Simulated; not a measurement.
# Ge4U2Co4, r2SCAN: a self-consistent calculation at fixed positions

Program: an electronic-structure code (development build), plane waves with its own PAW datasets. The cell matches entry 1540087 of the Crystallography Open Database, at 1.048 times its volume per atom.

## Input

Lengths are in Å, energies in eV and positions fractional. Keys for the starting density, mixing and convergence are left out.

```yaml
crystal:
  lattice:
    - [0.0, 0.0, 9.99850433]
    - [-4.07173393, 4.07173393, 0.0]
    - [2.03586697, 2.03586697, -4.99925217]
  atoms:
    - { symbol: Ge, position: [0.376, 0.0, 0.0] }
    - { symbol: Ge, position: [0.876, 0.5, 0.0] }
    - { symbol: Ge, position: [0.124, 0.5, 0.0] }
    - { symbol: Ge, position: [0.624, 0.0, 0.0] }
    - { symbol: U, position: [0.0, 0.0, 0.0], spin: 2.0 }
    - { symbol: U, position: [0.5, 0.5, 0.0], spin: 2.0 }
    - { symbol: Co, position: [0.0, 0.75, 0.5], spin: 3.0 }
    - { symbol: Co, position: [0.5, 0.25, 0.5], spin: 3.0 }
    - { symbol: Co, position: [0.0, 0.25, 0.5], spin: 3.0 }
    - { symbol: Co, position: [0.5, 0.75, 0.5], spin: 3.0 }
kpoints:
  mp_grid: { grid: [4, 3, 6], shift: [0.5, 0.5, 0.0] }
magnetization:
  spin_polarized: true
scf:
  occupations: { method: methfessel_paxton, width: 0.0737 }
hamiltonian:
  pseudopotentials: { kind: paw }
  xc: r2scan
basis:
  ecutwfc: 500
```

## Result

- Free energy: -65939.6479 eV per cell, -6593.9648 eV per atom (its zero depends on the PAW datasets)
- Energy extrapolated to zero smearing: -65939.6479 eV per cell
- Valence electrons: 152
- k-points at the start of the run: 36 (the crystal's symmetry wasn't imposed)
- Spin: collinear
- Total spin moment of the cell: about -0.4 μB

Electrons near each atom are the smooth valence density's integral over a sphere (radii in Å: Ge 1.40, U 1.40, Co 1.39). The spheres may overlap, only waves up to 11 Å⁻¹ are summed, and the values aren't ionic charges. The spin moments are the program's own, from other spheres that don't overlap.

| Atom | Electrons | Spin moment, μB |
|---|---|---|
| Ge 1 | 13.45 | 0.01 |
| Ge 2 | 13.45 | 0.01 |
| Ge 3 | 13.45 | 0.01 |
| Ge 4 | 13.45 | 0.01 |
| U 5 | 10.94 | -2.33 |
| U 6 | 10.94 | -2.33 |
| Co 7 | 16.85 | 1.32 |
| Co 8 | 16.85 | 1.32 |
| Co 9 | 16.85 | 1.32 |
| Co 10 | 16.85 | 1.32 |

Long-wave Fourier components of the smooth valence density, as the integral over the cell of the density times exp(-iG·r), in electrons:

| h k l | d, Å | Re | Im |
|---|---|---|---|
| 2 0 -1 | 4.999 | -40.6 | 0.00 |
| 1 -1 -1 | 3.771 | -16.0 | 0.00 |
| 1 1 -1 | 3.771 | -16.0 | 0.00 |
| 1 1 0 | 3.771 | -16.0 | 0.00 |
| 1 -1 0 | 3.771 | -16.0 | 0.00 |
| 0 0 1 | 2.879 | -1.52 | 0.00 |
| 0 2 0 | 2.879 | -1.52 | 0.00 |
| 3 -1 -2 | 2.579 | 32.7 | 0.00 |
| 3 1 -2 | 2.579 | 32.7 | 0.00 |
| 3 -1 -1 | 2.579 | 32.7 | 0.00 |
| 3 1 -1 | 2.579 | 32.7 | 0.00 |
| 4 0 -2 | 2.500 | 18.1 | 0.00 |
| 2 0 -2 | 2.495 | 53.3 | 0.00 |
| 2 0 0 | 2.495 | 53.3 | 0.00 |

This state isn't known to be the ground state. An open f shell has many self-consistent states, and a run often ends in a higher one.
